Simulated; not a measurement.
# AgSb2F12, r2SCAN: a self-consistent calculation at fixed positions

Program: an electronic-structure code (development build), plane waves with its own PAW datasets. The cell is a known structure type with other elements put in, at an estimated volume, with no exact symmetry. It was generated, and needn't be a real material.

## Input

Lengths are in Å, energies in eV and positions fractional. Keys for the starting density, mixing and convergence are left out.

```yaml
crystal:
  lattice:
    - [5.19586375, 0.02529626, 0.0416193]
    - [2.29709006, 5.01463624, -0.02452206]
    - [0.22797942, 2.24989734, 8.56910512]
  atoms:
    - { symbol: Ag, position: [0.490528, 0.502159, 0.501328] }
    - { symbol: Sb, position: [0.735901, 0.006318, 0.229907] }
    - { symbol: Sb, position: [0.276006, 0.974913, 0.769067] }
    - { symbol: F, position: [0.348916, 0.224605, 0.229169] }
    - { symbol: F, position: [0.664327, 0.758596, 0.774479] }
    - { symbol: F, position: [0.772164, 0.219901, 0.368486] }
    - { symbol: F, position: [0.225903, 0.766119, 0.631415] }
    - { symbol: F, position: [0.695881, 0.772593, 0.131036] }
    - { symbol: F, position: [0.310137, 0.230163, 0.870387] }
    - { symbol: F, position: [0.79484, 0.23945, 0.05863] }
    - { symbol: F, position: [0.2008, 0.76762, 0.940818] }
    - { symbol: F, position: [0.69324, 0.761874, 0.436723] }
    - { symbol: F, position: [0.312933, 0.218041, 0.574211] }
    - { symbol: F, position: [0.12283, 0.777361, 0.297902] }
    - { symbol: F, position: [0.874803, 0.192286, 0.719432] }
kpoints:
  mp_grid: { grid: [4, 4, 2], shift: [0.0, 0.5, 0.0] }
magnetization:
  spin_polarized: false
scf:
  occupations: { method: fermi_dirac }
  lower_state_search: "off"
hamiltonian:
  pseudopotentials: { kind: paw }
  xc: r2scan
basis:
  ecutwfc: 500
```

## Result

- Free energy: -30317.4560 eV per cell, -2021.1637 eV per atom (its zero depends on the PAW datasets)
- Energy extrapolated to zero smearing: -30317.3921 eV per cell
- Valence electrons: 133
- k-points at the start of the run: 16
- Spin: not polarised

Electrons near each atom are the smooth valence density's integral over a sphere (radii in Å: Ag 1.40, Sb 1.40, F 0.96). The spheres may overlap, only waves up to 11 Å⁻¹ are summed, and the values aren't ionic charges.

| Atom | Electrons |
|---|---|
| Ag 1 | 17.86 |
| Sb 2 | 14.34 |
| Sb 3 | 14.24 |
| F 4 | 6.77 |
| F 5 | 6.76 |
| F 6 | 6.75 |
| F 7 | 6.76 |
| F 8 | 6.79 |
| F 9 | 6.73 |
| F 10 | 6.76 |
| F 11 | 6.78 |
| F 12 | 6.73 |
| F 13 | 6.75 |
| F 14 | 6.77 |
| F 15 | 6.75 |

Long-wave Fourier components of the smooth valence density, as the integral over the cell of the density times exp(-iG·r), in electrons:

| h k l | d, Å | Re | Im |
|---|---|---|---|
| 0 0 1 | 8.586 | -15.3 | 0.74 |
| 0 1 0 | 4.850 | 18.0 | 2.01 |
| 0 1 1 | 4.752 | 14.9 | -0.81 |
| 1 0 0 | 4.701 | -19.8 | -0.21 |
| 1 1 0 | 4.451 | 14.6 | 2.01 |
| 0 0 2 | 4.293 | -13.2 | 0.61 |
| 1 0 -1 | 4.258 | -14.0 | 2.03 |
| 1 1 1 | 4.229 | 15.0 | 0.05 |
| 1 0 1 | 4.000 | 42.5 | 0.70 |
| 0 1 -1 | 3.839 | 17.6 | -1.30 |
| 1 1 -1 | 3.722 | -39.7 | -2.05 |
| 0 1 2 | 3.697 | -38.3 | -0.34 |
| 1 1 2 | 3.362 | 17.0 | 0.57 |
| 1 0 -2 | 3.293 | -16.5 | -1.99 |

This state isn't known to be the ground state.
